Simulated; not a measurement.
# ErAl2Ge2, a composed functional: a self-consistent calculation at fixed positions

Program: an electronic-structure code (development build), plane waves with its own PAW datasets. The cell is a known structure type with other elements put in, at an estimated volume. It was generated, and needn't be a real material.

## Input

Lengths are in Å, energies in eV and positions fractional. Keys for the starting density, mixing and convergence are left out.

```yaml
crystal:
  lattice:
    - [4.206709, 0.0, 0.0]
    - [-2.103355, 3.643121, 0.0]
    - [0.0, 0.0, 6.611819]
  atoms:
    - { symbol: Er, position: [0.0, 0.0, 0.0] }
    - { symbol: Al, position: [0.3333, 0.6667, 0.6438] }
    - { symbol: Al, position: [0.6667, 0.3333, 0.3562] }
    - { symbol: Ge, position: [0.3333, 0.6667, 0.2585] }
    - { symbol: Ge, position: [0.6667, 0.3333, 0.7415] }
kpoints:
  mp_grid: { grid: [5, 5, 3], shift: [0.0, 0.0, 0.5] }
magnetization:
  spin_polarized: false
scf:
  occupations: { method: fermi_dirac }
  lower_state_search: "off"
hamiltonian:
  pseudopotentials: { kind: paw }
  xc: { exchange: slater, correlation: pbe }
basis:
  ecutwfc: 420
```

## Result

- Free energy: -21145.2542 eV per cell, -4229.0508 eV per atom (its zero depends on the PAW datasets)
- Energy extrapolated to zero smearing: -21144.9636 eV per cell
- Valence electrons: 56
- k-points at the start of the run: 24
- Spin: not polarised

Electrons near each atom are the smooth valence density's integral over a sphere (radii in Å: Er 1.40, Al 1.40, Ge 1.40). The spheres may overlap, only waves up to 11 Å⁻¹ are summed, and the values aren't ionic charges.

| Atom | Electrons |
|---|---|
| Er 1 | 20.00 |
| Al 2 | 2.23 |
| Al 3 | 2.23 |
| Ge 4 | 13.26 |
| Ge 5 | 13.26 |

Long-wave Fourier components of the smooth valence density, as its integral over the cell times exp(-iG·r), in electrons:

| h k l | d, Å | Re | Im |
|---|---|---|---|
| 0 0 1 | 6.612 | 15.8 | 0.00 |
| 0 1 0 | 3.643 | 4.58 | 0.00 |
| 1 0 0 | 3.643 | 4.58 | 0.00 |
| 1 -1 0 | 3.643 | 4.57 | 0.00 |
| 0 0 2 | 3.306 | -5.24 | 0.00 |
| 0 1 1 | 3.191 | 32.5 | 0.00 |
| 0 1 -1 | 3.191 | -0.59 | 0.00 |
| 1 0 1 | 3.191 | -0.59 | 0.00 |
| 1 0 -1 | 3.191 | 32.5 | 0.00 |
| 1 -1 1 | 3.191 | 32.5 | 0.00 |
| 1 -1 -1 | 3.191 | -0.58 | 0.00 |
| 0 1 2 | 2.448 | 19.5 | 0.00 |
| 0 1 -2 | 2.448 | 22.4 | 0.00 |
| 1 0 2 | 2.448 | 22.4 | 0.00 |

This state isn't known to be the ground state.
